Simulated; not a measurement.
# As2Ca4, PBE: a self-consistent calculation at fixed positions

Program: an electronic-structure code (development build), plane waves with its own PAW datasets. The cell is a crystal's, with a point defect. It was generated, and needn't be a real material.

## Input

Lengths are in Å, energies in eV and positions fractional. Keys for the starting density, mixing and convergence are left out.

```yaml
crystal:
  lattice:
    - [-0.001896, 4.569389, 0.008513]
    - [4.604109, -0.001896, -0.008088]
    - [2.314697, 2.269442, -7.766566]
  atoms:
    - { symbol: As, position: [0.456577, 0.004611, 0.977963] }
    - { symbol: Ca, position: [0.936815, 0.447309, 0.017839] }
    - { symbol: Ca, position: [0.300679, 0.359776, 0.360321] }
    - { symbol: Ca, position: [0.688196, 0.75284, 0.687032] }
    - { symbol: Ca, position: [0.133473, 0.055468, 0.751766] }
    - { symbol: As, position: [0.831968, 0.925388, 0.264862] }
kpoints:
  mp_grid: { grid: [4, 4, 3], shift: [0.0, 0.0, 0.0] }
magnetization:
  spin_polarized: false
scf:
  occupations: { method: fermi_dirac }
  lower_state_search: "off"
hamiltonian:
  pseudopotentials: { kind: paw }
  xc: pbe
basis:
  ecutwfc: 420
```

## Result

- Free energy: -16980.4993 eV per cell, -2830.0832 eV per atom (its zero depends on the PAW datasets)
- Energy extrapolated to zero smearing: -16980.4419 eV per cell
- Valence electrons: 70
- k-points at the start of the run: 26
- Spin: not polarised

Electrons near each atom are the smooth valence density's integral over a sphere (radii in Å: As 1.40, Ca 1.40). The spheres may overlap, only waves up to 11 Å⁻¹ are summed, and the values aren't ionic charges.

| Atom | Electrons |
|---|---|
| As 1 | 14.05 |
| Ca 2 | 8.59 |
| Ca 3 | 8.36 |
| Ca 4 | 8.55 |
| Ca 5 | 8.73 |
| As 6 | 13.95 |

Long-wave Fourier components of the smooth valence density, as its integral over the cell times exp(-iG·r), in electrons:

| h k l | d, Å | Re | Im |
|---|---|---|---|
| 0 0 1 | 7.767 | 12.4 | -2.74 |
| 0 1 1 | 4.418 | 4.15 | -0.67 |
| 0 1 0 | 4.410 | 18.9 | 2.14 |
| 1 0 0 | 4.388 | 0.80 | 4.69 |
| 1 0 1 | 4.379 | 2.37 | -4.16 |
| 0 0 2 | 3.883 | -6.48 | 5.99 |
| 0 1 2 | 3.447 | -2.14 | -6.06 |
| 0 1 -1 | 3.435 | 9.30 | -3.57 |
| 1 0 -1 | 3.432 | -8.21 | 4.05 |
| 1 0 2 | 3.420 | -2.53 | -11.5 |
| 1 -1 0 | 3.245 | 8.73 | 4.07 |
| 1 1 1 | 3.242 | 11.1 | -11.8 |
| 1 -1 -1 | 2.999 | -29.1 | -2.57 |
| 1 1 0 | 2.992 | -19.5 | 1.41 |

This state isn't known to be the ground state.
